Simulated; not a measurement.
# Se8Lu4Cd2, LDA: a self-consistent calculation at fixed positions

Program: an electronic-structure code (development build), plane waves with its own PAW datasets. The cell is a known structure type with other elements put in, at an estimated volume, with no exact symmetry. It was generated, and needn't be a real material.

## Input

Lengths are in Å, energies in eV and positions fractional. Keys for the starting density, mixing and convergence are left out.

```yaml
crystal:
  lattice:
    - [-0.07031132, 5.69150186, 5.61290619]
    - [5.97037089, -0.23479465, 5.77738952]
    - [5.80799345, 5.69360875, -0.07241821]
  atoms:
    - { symbol: Se, position: [0.379278, 0.351543, 0.375988] }
    - { symbol: Se, position: [0.390289, 0.822948, 0.881262] }
    - { symbol: Se, position: [0.39473, 0.398274, 0.832602] }
    - { symbol: Se, position: [0.841191, 0.331416, 0.897888] }
    - { symbol: Se, position: [0.845902, 0.386974, 0.38537] }
    - { symbol: Se, position: [0.824624, 0.893977, 0.896686] }
    - { symbol: Se, position: [0.405035, 0.813905, 0.394711] }
    - { symbol: Se, position: [0.867194, 0.900816, 0.381403] }
    - { symbol: Lu, position: [0.697064, 0.608378, 0.576917] }
    - { symbol: Lu, position: [0.115897, 0.616517, 0.629795] }
    - { symbol: Lu, position: [0.679571, 0.592833, 0.094334] }
    - { symbol: Lu, position: [0.584836, 0.128456, 0.632318] }
    - { symbol: Cd, position: [0.991534, 0.008035, 0.978137] }
    - { symbol: Cd, position: [0.212766, 0.26805, 0.238306] }
kpoints:
  mp_grid: { grid: [3, 3, 3], shift: [0.5, 0.5, 0.0] }
magnetization:
  spin_polarized: false
scf:
  occupations: { method: fermi_dirac }
  lower_state_search: "off"
hamiltonian:
  pseudopotentials: { kind: paw }
  xc: lda
basis:
  ecutwfc: 420
```

## Result

- Free energy: -117290.0906 eV per cell, -8377.8636 eV per atom (its zero depends on the PAW datasets)
- Energy extrapolated to zero smearing: -117290.0895 eV per cell
- Valence electrons: 268
- k-points at the start of the run: 14
- Spin: not polarised

Electrons near each atom are the smooth valence density's integral over a sphere (radii in Å: Se 1.40, Lu 1.40, Cd 1.40). The spheres may overlap, only waves up to 11 Å⁻¹ are summed, and the values aren't ionic charges.

| Atom | Electrons |
|---|---|
| Se 1 | 15.07 |
| Se 2 | 15.00 |
| Se 3 | 15.05 |
| Se 4 | 15.25 |
| Se 5 | 15.31 |
| Se 6 | 15.17 |
| Se 7 | 15.00 |
| Se 8 | 15.08 |
| Lu 9 | 22.95 |
| Lu 10 | 22.72 |
| Lu 11 | 22.84 |
| Lu 12 | 22.79 |
| Cd 13 | 18.99 |
| Cd 14 | 18.72 |

Long-wave Fourier components of the smooth valence density, as its integral over the cell times exp(-iG·r), in electrons:

| h k l | d, Å | Re | Im |
|---|---|---|---|
| 0 1 0 | 6.937 | -24.8 | 8.10 |
| 0 0 1 | 6.689 | -15.1 | 16.8 |
| 1 0 0 | 6.676 | -10.5 | 33.2 |
| 1 1 1 | 6.573 | -8.99 | -12.8 |
| 0 1 1 | 5.920 | 6.16 | 1.94 |
| 1 0 1 | 5.803 | 7.66 | -2.14 |
| 1 1 0 | 5.727 | -2.69 | 0.07 |
| 1 -1 0 | 4.228 | 27.7 | -3.23 |
| 0 1 -1 | 4.162 | 33.6 | -6.95 |
| 1 2 1 | 4.147 | 32.6 | -9.85 |
| 1 0 -1 | 4.087 | 27.1 | 12.1 |
| 1 1 2 | 4.065 | 31.5 | 4.60 |
| 2 1 1 | 3.996 | 28.6 | 11.3 |
| 0 2 1 | 3.621 | 43.2 | 39.1 |

This state isn't known to be the ground state.
